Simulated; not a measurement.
# Te2Si4, r2SCAN: a self-consistent calculation at fixed positions

Program: an electronic-structure code (development build), plane waves with its own PAW datasets. The cell is a known structure type with other elements put in, then strained and with its atoms displaced. It was generated, and needn't be a real material.

## Input

Lengths are in Å, energies in eV and positions fractional. Keys for the starting density, mixing and convergence are left out.

```yaml
crystal:
  lattice:
    - [0.005023, 4.165287, 0.002282]
    - [4.134245, 0.005023, -0.002343]
    - [2.073706, 2.081188, -7.157695]
  atoms:
    - { symbol: Te, position: [0.999733, 0.986333, 0.975611] }
    - { symbol: Te, position: [0.793314, 0.266338, 0.511109] }
    - { symbol: Si, position: [0.417526, 0.352452, 0.169536] }
    - { symbol: Si, position: [0.195463, 0.641378, 0.662916] }
    - { symbol: Si, position: [0.355549, 0.816028, 0.335042] }
    - { symbol: Si, position: [0.535385, 0.57731, 0.83539] }
kpoints:
  mp_grid: { grid: [5, 5, 3], shift: [0.0, 0.5, 0.0] }
magnetization:
  spin_polarized: false
scf:
  occupations: { method: fermi_dirac }
  lower_state_search: "off"
hamiltonian:
  pseudopotentials: { kind: paw }
  xc: r2scan
basis:
  ecutwfc: 500
```

## Result

- Free energy: -16541.9690 eV per cell, -2756.9948 eV per atom (its zero depends on the PAW datasets)
- Energy extrapolated to zero smearing: -16541.9336 eV per cell
- Valence electrons: 48
- k-points at the start of the run: 38
- Spin: not polarised

Electrons near each atom are the smooth valence density's integral over a sphere (radii in Å: Te 1.40, Si 1.40). The spheres may overlap, only waves up to 11 Å⁻¹ are summed, and the values aren't ionic charges.

| Atom | Electrons |
|---|---|
| Te 1 | 14.07 |
| Te 2 | 14.07 |
| Si 3 | 3.34 |
| Si 4 | 3.45 |
| Si 5 | 3.38 |
| Si 6 | 3.40 |

Long-wave Fourier components of the smooth valence density, as its integral over the cell times exp(-iG·r), in electrons:

| h k l | d, Å | Re | Im |
|---|---|---|---|
| 0 0 1 | 7.158 | -0.24 | 3.11 |
| 1 0 0 | 4.001 | 10.6 | 7.29 |
| 1 0 1 | 3.998 | 5.09 | -6.22 |
| 0 1 1 | 3.973 | 10.1 | 9.97 |
| 0 1 0 | 3.971 | 7.02 | -7.84 |
| 0 0 2 | 3.579 | 17.8 | 1.77 |
| 1 0 -1 | 3.140 | 7.38 | -11.0 |
| 1 0 2 | 3.136 | 13.6 | 11.9 |
| 0 1 2 | 3.126 | 6.29 | -5.69 |
| 0 1 -1 | 3.123 | 10.4 | 9.22 |
| 1 1 1 | 2.938 | 0.49 | 6.90 |
| 1 -1 0 | 2.931 | 0.06 | 1.23 |
| 1 1 2 | 2.718 | 16.9 | -0.70 |
| 1 1 0 | 2.718 | 17.9 | -2.17 |

This state isn't known to be the ground state.
